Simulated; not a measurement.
# TlHgN3O6, a composed functional: a self-consistent calculation at fixed positions

Program: an electronic-structure code (development build), plane waves with its own PAW datasets. The cell is strained, with displaced atoms. It was generated, and needn't be a real material.

## Input

Lengths are in Å, energies in eV and positions fractional. Keys for the starting density, mixing and convergence are left out.

```yaml
crystal:
  lattice:
    - [5.392662, -0.001838, 0.001589]
    - [-0.001838, 5.373007, 0.003702]
    - [0.001589, 0.003702, 5.38476]
  atoms:
    - { symbol: Tl, position: [0.002655, 0.999117, 0.992419] }
    - { symbol: Hg, position: [0.497572, 0.502181, 0.489568] }
    - { symbol: "N", position: [0.999964, 0.500813, 0.495983] }
    - { symbol: "N", position: [0.514054, 0.992813, 0.494766] }
    - { symbol: "N", position: [0.504611, 0.509495, 0.015881] }
    - { symbol: O, position: [0.012257, 0.256203, 0.500834] }
    - { symbol: O, position: [0.99891, 0.760155, 0.499571] }
    - { symbol: O, position: [0.503507, 0.014146, 0.231045] }
    - { symbol: O, position: [0.500734, 0.991361, 0.762302] }
    - { symbol: O, position: [0.236813, 0.492078, 0.001716] }
    - { symbol: O, position: [0.7611, 0.51656, 0.996682] }
kpoints:
  mp_grid: { grid: [4, 4, 4], shift: [0.5, 0.0, 0.5] }
magnetization:
  spin_polarized: false
scf:
  occupations: { method: fermi_dirac }
  lower_state_search: "off"
hamiltonian:
  pseudopotentials: { kind: paw }
  xc: { exchange: r2scan, correlation: pbesol }
basis:
  ecutwfc: 500
```

## Result

- Free energy: -29863.8935 eV per cell, -2714.8994 eV per atom (its zero depends on the PAW datasets)
- Energy extrapolated to zero smearing: -29863.6807 eV per cell
- Valence electrons: 84
- k-points at the start of the run: 32
- Spin: not polarised

Electrons near each atom are the smooth valence density's integral over a sphere (radii in Å: Tl 1.40, Hg 1.40, N 1.02, O 0.95). The spheres may overlap, only waves up to 11 Å⁻¹ are summed, and the values aren't ionic charges.

| Atom | Electrons |
|---|---|
| Tl 1 | 11.08 |
| Hg 2 | 18.46 |
| N 3 | 5.29 |
| N 4 | 4.96 |
| N 5 | 5.02 |
| O 6 | 5.71 |
| O 7 | 5.58 |
| O 8 | 5.55 |
| O 9 | 5.53 |
| O 10 | 5.52 |
| O 11 | 5.60 |

Long-wave Fourier components of the smooth valence density, as its integral over the cell times exp(-iG·r), in electrons:

| h k l | d, Å | Re | Im |
|---|---|---|---|
| 1 0 0 | 5.393 | -10.2 | -0.14 |
| 0 0 1 | 5.385 | -9.78 | -1.23 |
| 0 1 0 | 5.373 | -10.7 | 0.90 |
| 1 0 1 | 3.812 | 9.61 | 1.94 |
| 1 0 -1 | 3.809 | 9.70 | -1.68 |
| 1 -1 0 | 3.808 | 10.4 | 0.83 |
| 0 1 1 | 3.806 | 10.0 | 1.80 |
| 1 1 0 | 3.805 | 8.03 | 0.14 |
| 0 1 -1 | 3.801 | 11.2 | -1.68 |
| 1 -1 -1 | 3.110 | 2.80 | -0.17 |
| 1 1 1 | 3.110 | 2.67 | -1.24 |
| 1 -1 1 | 3.108 | 2.03 | -1.61 |
| 1 1 -1 | 3.105 | 0.96 | 0.28 |
| 2 0 0 | 2.696 | 33.6 | -1.39 |

This state isn't known to be the ground state.
